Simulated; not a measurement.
# Pt2In4, PBE with spin-orbit coupling: a self-consistent calculation at fixed positions

Program: an electronic-structure code (development build), plane waves with its own PAW datasets. The cell is a known structure type with other elements put in, at an estimated volume. It was generated, and needn't be a real material.

## Input

Lengths are in Å, energies in eV and positions fractional. Keys for the starting density, mixing and convergence are left out.

```yaml
crystal:
  lattice:
    - [0.0, 0.0, 5.382037]
    - [3.298855, -3.298855, 2.691019]
    - [3.298855, 3.298855, -2.691019]
  atoms:
    - { symbol: Pt, position: [0.25, 0.0, 0.0] }
    - { symbol: Pt, position: [0.75, 0.0, 0.0] }
    - { symbol: In, position: [0.6608, 0.5, 0.8216] }
    - { symbol: In, position: [0.1608, 0.1784, 0.5] }
    - { symbol: In, position: [0.3392, 0.5, 0.1784] }
    - { symbol: In, position: [0.8392, 0.8216, 0.5] }
kpoints:
  mp_grid: { grid: [4, 4, 4], shift: [0.0, 0.5, 0.5] }
magnetization:
  noncollinear: true
  spin_orbit: true
scf:
  occupations: { method: gaussian, width: 0.0735 }
hamiltonian:
  pseudopotentials: { kind: paw_fr }
  xc: pbe
basis:
  ecutwfc: 420
```

## Result

- Free energy: -47516.2030 eV per cell, -7919.3672 eV per atom (its zero depends on the PAW datasets)
- Energy extrapolated to zero smearing: -47516.1929 eV per cell
- Valence electrons: 88
- k-points at the start of the run: 64 (the crystal's symmetry wasn't imposed)
- Spin: spinor wavefunctions, with every site's spin moment under 0.01 μB

Electrons near each atom are the smooth valence density's integral over a sphere (radii in Å: Pt 1.40, In 1.40). The spheres may overlap, only waves up to 11 Å⁻¹ are summed, and the values aren't ionic charges.

| Atom | Electrons |
|---|---|
| Pt 1 | 17.14 |
| Pt 2 | 17.14 |
| In 3 | 11.54 |
| In 4 | 11.54 |
| In 5 | 11.54 |
| In 6 | 11.54 |

Long-wave Fourier components of the smooth valence density, as the integral over the cell of the density times exp(-iG·r), in electrons:

| h k l | d, Å | Re | Im |
|---|---|---|---|
| 0 0 1 | 4.665 | 17.5 | 0.00 |
| 0 1 0 | 4.665 | 17.5 | 0.00 |
| 0 1 1 | 3.299 | 9.43 | 0.00 |
| 0 1 -1 | 3.299 | 9.43 | 0.00 |
| 2 1 -1 | 2.691 | 7.75 | 0.00 |
| 1 1 -2 | 2.587 | -20.0 | 0.00 |
| 1 2 -1 | 2.587 | 20.0 | 0.00 |
| 1 0 -2 | 2.587 | 20.0 | 0.00 |
| 1 2 0 | 2.587 | -20.0 | 0.00 |
| 1 1 1 | 2.587 | 20.0 | 0.00 |
| 1 -1 -1 | 2.587 | -20.0 | 0.00 |
| 1 -1 0 | 2.587 | 20.0 | 0.00 |
| 1 0 1 | 2.587 | -20.0 | 0.00 |
| 0 0 2 | 2.333 | 20.4 | 0.00 |

This state isn't known to be the ground state.
